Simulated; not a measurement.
# RbNbO3, a composed functional: a self-consistent calculation at fixed positions

Program: an electronic-structure code (development build), plane waves with its own PAW datasets. The cell is strained, with displaced atoms. It was generated, and needn't be a real material.

## Input

Lengths are in Å, energies in eV and positions fractional. Keys for the starting density, mixing and convergence are left out.

```yaml
crystal:
  lattice:
    - [-4.00938, 0.029721, 0.035961]
    - [-0.004741, -2.904551, 2.948375]
    - [-0.048066, 2.866971, 2.91107]
  atoms:
    - { symbol: Rb, position: [2.8e-05, 0.031121, 0.030848] }
    - { symbol: Nb, position: [0.492455, 0.502782, 0.506885], spin: 1.0 }
    - { symbol: O, position: [0.988685, 0.535708, 0.546516] }
    - { symbol: O, position: [0.511033, 0.064186, 0.529624] }
    - { symbol: O, position: [0.488449, 0.537922, 0.063656] }
kpoints:
  mp_grid: { grid: [3, 3, 3], shift: [0, 0, 0] }
magnetization:
  spin_polarized: true
scf:
  occupations: { method: fermi_dirac }
hamiltonian:
  pseudopotentials: { kind: paw }
  xc: { preset: r2scan0, exx: 0.308 }
basis:
  ecutwfc: 500
```

## Result

The hybrid ran on the mesh above. Its free energy and density were then corrected to a 5×4×5 mesh, by adding the change that an r2SCAN run showed between the two meshes.

- Free energy: -9549.8583 eV per cell, -1909.9717 eV per atom (its zero depends on the PAW datasets)
- Valence electrons: 40
- k-points at the start of the run: 14
- Spin: collinear, with every site's spin moment under 0.01 μB

Electrons near each atom are the smooth valence density's integral over a sphere (radii in Å: Rb 1.40, Nb 1.40, O 0.95). The spheres may overlap, only waves up to 11 Å⁻¹ are summed, and the values aren't ionic charges.

| Atom | Electrons |
|---|---|
| Rb 1 | 7.56 |
| Nb 2 | 12.05 |
| O 3 | 5.81 |
| O 4 | 5.83 |
| O 5 | 5.84 |

Long-wave Fourier components of the smooth valence density, as the integral over the cell of the density times exp(-iG·r), in electrons:

| h k l | d, Å | Re | Im |
|---|---|---|---|
| 0 1 0 | 4.138 | -8.33 | -0.68 |
| 0 0 1 | 4.085 | -8.23 | -0.35 |
| 1 0 0 | 4.009 | -7.87 | -0.03 |
| 0 1 1 | 2.929 | 6.71 | 1.14 |
| 1 0 1 | 2.895 | 5.90 | 0.61 |
| 0 1 -1 | 2.885 | 5.94 | 0.70 |
| 1 1 0 | 2.882 | 6.15 | 1.44 |
| 1 -1 0 | 2.876 | 5.87 | -0.29 |
| 1 0 -1 | 2.828 | 6.23 | -1.81 |
| 1 1 1 | 2.386 | 7.27 | -7.09 |
| 1 -1 1 | 2.359 | 9.10 | 0.13 |
| 1 -1 -1 | 2.345 | 6.84 | 6.94 |
| 1 1 -1 | 2.325 | 8.71 | -0.03 |
| 0 2 0 | 2.069 | 13.8 | -6.15 |

This state isn't known to be the ground state.
